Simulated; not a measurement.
# Si2BeN2, B3LYP: a self-consistent calculation at fixed positions

Program: an electronic-structure code (development build), plane waves with its own PAW datasets. The cell is a known structure type with other elements put in, at an estimated volume. It was generated, and needn't be a real material.

## Input

Lengths are in Å, energies in eV and positions fractional. Keys for the starting density, mixing and convergence are left out.

```yaml
crystal:
  lattice:
    - [0.0, 3.511194, 0.0]
    - [3.511194, 0.0, 0.0]
    - [1.755597, 1.755597, -4.047141]
  atoms:
    - { symbol: Si, position: [0.375, 0.375, 0.25] }
    - { symbol: Si, position: [0.625, 0.625, 0.75] }
    - { symbol: Be, position: [0.0, 0.0, 0.0] }
    - { symbol: "N", position: [0.75, 0.25, 0.5] }
    - { symbol: "N", position: [0.25, 0.75, 0.5] }
kpoints:
  mp_grid: { grid: [4, 4, 3], shift: [0, 0, 0] }
magnetization:
  spin_polarized: false
scf:
  occupations: { method: gaussian, width: 0.1605 }
hamiltonian:
  pseudopotentials: { kind: paw }
  xc: b3lyp
basis:
  ecutwfc: 420
```

## Result

The hybrid ran on the mesh above. Its free energy and density were then corrected to a 6×6×5 mesh, by adding the change that a BLYP run showed between the two meshes.

- Free energy: -2139.1138 eV per cell, -427.8228 eV per atom (its zero depends on the PAW datasets)
- Valence electrons: 20
- k-points at the start of the run: 17
- Spin: not polarised

Electrons near each atom are the smooth valence density's integral over a sphere (radii in Å: Si 1.40, Be 1.31, N 1.02). The spheres may overlap, only waves up to 11 Å⁻¹ are summed, and the values aren't ionic charges.

| Atom | Electrons |
|---|---|
| Si 1 | 4.24 |
| Si 2 | 4.24 |
| Be 3 | 1.50 |
| N 4 | 4.99 |
| N 5 | 4.99 |

Long-wave Fourier components of the smooth valence density, as its integral over the cell times exp(-iG·r), in electrons:

| h k l | d, Å | Re | Im |
|---|---|---|---|
| 0 0 1 | 4.047 | -7.19 | 0.00 |
| 0 1 0 | 3.221 | -1.30 | 0.00 |
| 0 1 1 | 3.221 | -1.30 | 0.00 |
| 1 0 0 | 3.221 | -1.30 | 0.00 |
| 1 0 1 | 3.221 | -1.30 | 0.00 |
| 1 1 1 | 2.483 | -4.58 | 0.00 |
| 1 -1 0 | 2.483 | -4.65 | 0.00 |
| 0 1 2 | 2.139 | 0.19 | 0.00 |
| 0 1 -1 | 2.139 | 0.19 | 0.00 |
| 1 0 2 | 2.139 | 0.19 | 0.00 |
| 1 0 -1 | 2.139 | 0.19 | 0.00 |
| 1 1 0 | 2.116 | 4.85 | 0.00 |
| 1 1 2 | 2.116 | 4.85 | 0.00 |
| 1 -1 1 | 2.116 | 4.84 | 0.00 |

This state isn't known to be the ground state.
